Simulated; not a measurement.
# Ti2S6Ba2, a composed functional: a self-consistent calculation at fixed positions

Program: an electronic-structure code (development build), plane waves with its own PAW datasets. The cell is a slab in vacuum. It was generated, and needn't be a real material.

## Input

Lengths are in Å, energies in eV and positions fractional. Keys for the starting density, mixing and convergence are left out.

```yaml
crystal:
  lattice:
    - [6.750854, 0.0, 0.0]
    - [-3.330734, -5.77669, 0.0]
    - [0.0, 0.0, 21.2610741]
  atoms:
    - { symbol: Ti, position: [0.999013, 0.000364, 0.60020835] }
    - { symbol: Ti, position: [0.995668, 0.991377, 0.46794037] }
    - { symbol: S, position: [0.33523, 0.172082, 0.39979166] }
    - { symbol: S, position: [0.163028, 0.837594, 0.53427427] }
    - { symbol: S, position: [0.828756, 0.677192, 0.4005449] }
    - { symbol: S, position: [0.671684, 0.84286, 0.53422454] }
    - { symbol: S, position: [0.829351, 0.159406, 0.40182263] }
    - { symbol: S, position: [0.161947, 0.332386, 0.53529473] }
    - { symbol: Ba, position: [0.655317, 0.328942, 0.53700744] }
    - { symbol: Ba, position: [0.331176, 0.670337, 0.40014176] }
kpoints:
  mp_grid: { grid: [3, 3, 1], shift: [0.5, 0.0, 0.0] }
magnetization:
  spin_polarized: false
scf:
  occupations: { method: methfessel_paxton, width: 0.1486 }
  lower_state_search: "off"
hamiltonian:
  pseudopotentials: { kind: paw }
  xc: { exchange: { b88: 0.79, rpw86: 0.21 }, correlation: lyp }
efield:
  axis: 3
  dipole_correction: true
basis:
  ecutwfc: 420
```

## Result

- Free energy: -22433.6432 eV per cell, -2243.3643 eV per atom (its zero depends on the PAW datasets)
- Energy extrapolated to zero smearing: -22433.6364 eV per cell
- Valence electrons: 80
- k-points at the start of the run: 5
- Spin: not polarised

Electrons near each atom are the smooth valence density's integral over a sphere (radii in Å: Ti 1.40, S 1.32, Ba 1.40). The spheres may overlap, only waves up to 11 Å⁻¹ are summed, and the values aren't ionic charges.

| Atom | Electrons |
|---|---|
| Ti 1 | 10.93 |
| Ti 2 | 11.29 |
| S 3 | 5.20 |
| S 4 | 5.41 |
| S 5 | 5.23 |
| S 6 | 5.40 |
| S 7 | 5.20 |
| S 8 | 5.37 |
| Ba 9 | 7.31 |
| Ba 10 | 7.29 |

Long-wave Fourier components of the smooth valence density, as its integral over the cell times exp(-iG·r), in electrons:

| h k l | d, Å | Re | Im |
|---|---|---|---|
| 0 0 1 | 21.261 | -70.3 | -5.51 |
| 0 0 2 | 10.630 | 45.7 | 7.26 |
| 0 0 3 | 7.087 | -17.1 | -3.92 |
| 1 0 0 | 5.848 | 18.0 | 0.43 |
| 1 -1 0 | 5.809 | 18.9 | -0.17 |
| 0 1 0 | 5.777 | 19.2 | 0.33 |
| 1 0 1 | 5.639 | -17.2 | 3.61 |
| 1 0 -1 | 5.639 | -14.7 | -4.96 |
| 1 -1 1 | 5.604 | -15.4 | 4.38 |
| 1 -1 -1 | 5.604 | -18.0 | -3.53 |
| 0 1 1 | 5.575 | -15.4 | 3.87 |
| 0 1 -1 | 5.575 | -18.7 | -4.00 |
| 0 0 4 | 5.315 | -4.75 | -2.52 |
| 1 0 2 | 5.124 | 12.8 | -4.74 |

This state isn't known to be the ground state.
